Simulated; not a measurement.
# Pt5Gd, r2SCAN: a self-consistent calculation at fixed positions

Program: an electronic-structure code (development build), plane waves with its own PAW datasets. The cell is a known structure type with other elements put in, at an estimated volume. It was generated, and needn't be a real material.

## Input

Lengths are in Å, energies in eV and positions fractional. Keys for the starting density, mixing and convergence are left out.

```yaml
crystal:
  lattice:
    - [2.701194, 4.6786, 0.0]
    - [-2.701194, 4.6786, 0.0]
    - [0.0, 0.0, 4.32474]
  atoms:
    - { symbol: Pt, position: [0.5, 0.5, 0.5] }
    - { symbol: Pt, position: [0.5, 0.0, 0.5] }
    - { symbol: Pt, position: [0.0, 0.5, 0.5] }
    - { symbol: Pt, position: [0.3333, 0.3334, 0.0] }
    - { symbol: Pt, position: [0.6666, 0.6667, 0.0] }
    - { symbol: Gd, position: [0.0, 0.0, 0.0] }
kpoints:
  mp_grid: { grid: [4, 4, 4], shift: [0.0, 0.0, 0.5] }
magnetization:
  spin_polarized: false
scf:
  occupations: { method: fermi_dirac, width: 0.0105 }
  lower_state_search: standard
hamiltonian:
  pseudopotentials: { kind: paw }
  xc: r2scan
basis:
  ecutwfc: 500
```

## Result

- Free energy: -72026.4582 eV per cell, -12004.4097 eV per atom (its zero depends on the PAW datasets)
- Energy extrapolated to zero smearing: -72026.4541 eV per cell
- Valence electrons: 108
- k-points at the start of the run: 32 (the crystal's symmetry wasn't imposed)
- Spin: not polarised

Electrons near each atom are the smooth valence density's integral over a sphere (radii in Å: Pt 1.40, Gd 1.40). The spheres may overlap, only waves up to 11 Å⁻¹ are summed, and the values aren't ionic charges.

| Atom | Electrons |
|---|---|
| Pt 1 | 17.17 |
| Pt 2 | 17.17 |
| Pt 3 | 17.17 |
| Pt 4 | 17.17 |
| Pt 5 | 17.17 |
| Gd 6 | 15.74 |

Long-wave Fourier components of the smooth valence density, as its integral over the cell times exp(-iG·r), in electrons:

| h k l | d, Å | Re | Im |
|---|---|---|---|
| 0 1 0 | 4.679 | -15.0 | 0.00 |
| 1 0 0 | 4.679 | -15.0 | 0.00 |
| 1 1 0 | 4.679 | -15.0 | 0.00 |
| 0 0 1 | 4.325 | -0.46 | 0.00 |
| 0 1 1 | 3.176 | 11.0 | 0.00 |
| 0 1 -1 | 3.176 | 11.0 | 0.00 |
| 1 0 1 | 3.176 | 11.0 | 0.00 |
| 1 0 -1 | 3.176 | 11.0 | 0.00 |
| 1 1 1 | 3.176 | 11.0 | 0.00 |
| 1 1 -1 | 3.176 | 11.0 | 0.00 |
| 1 -1 0 | 2.701 | 19.1 | 0.01 |
| 1 2 0 | 2.701 | 19.1 | -0.01 |
| 2 1 0 | 2.701 | 19.1 | 0.01 |
| 0 2 0 | 2.339 | 24.4 | 0.01 |

This state isn't known to be the ground state.
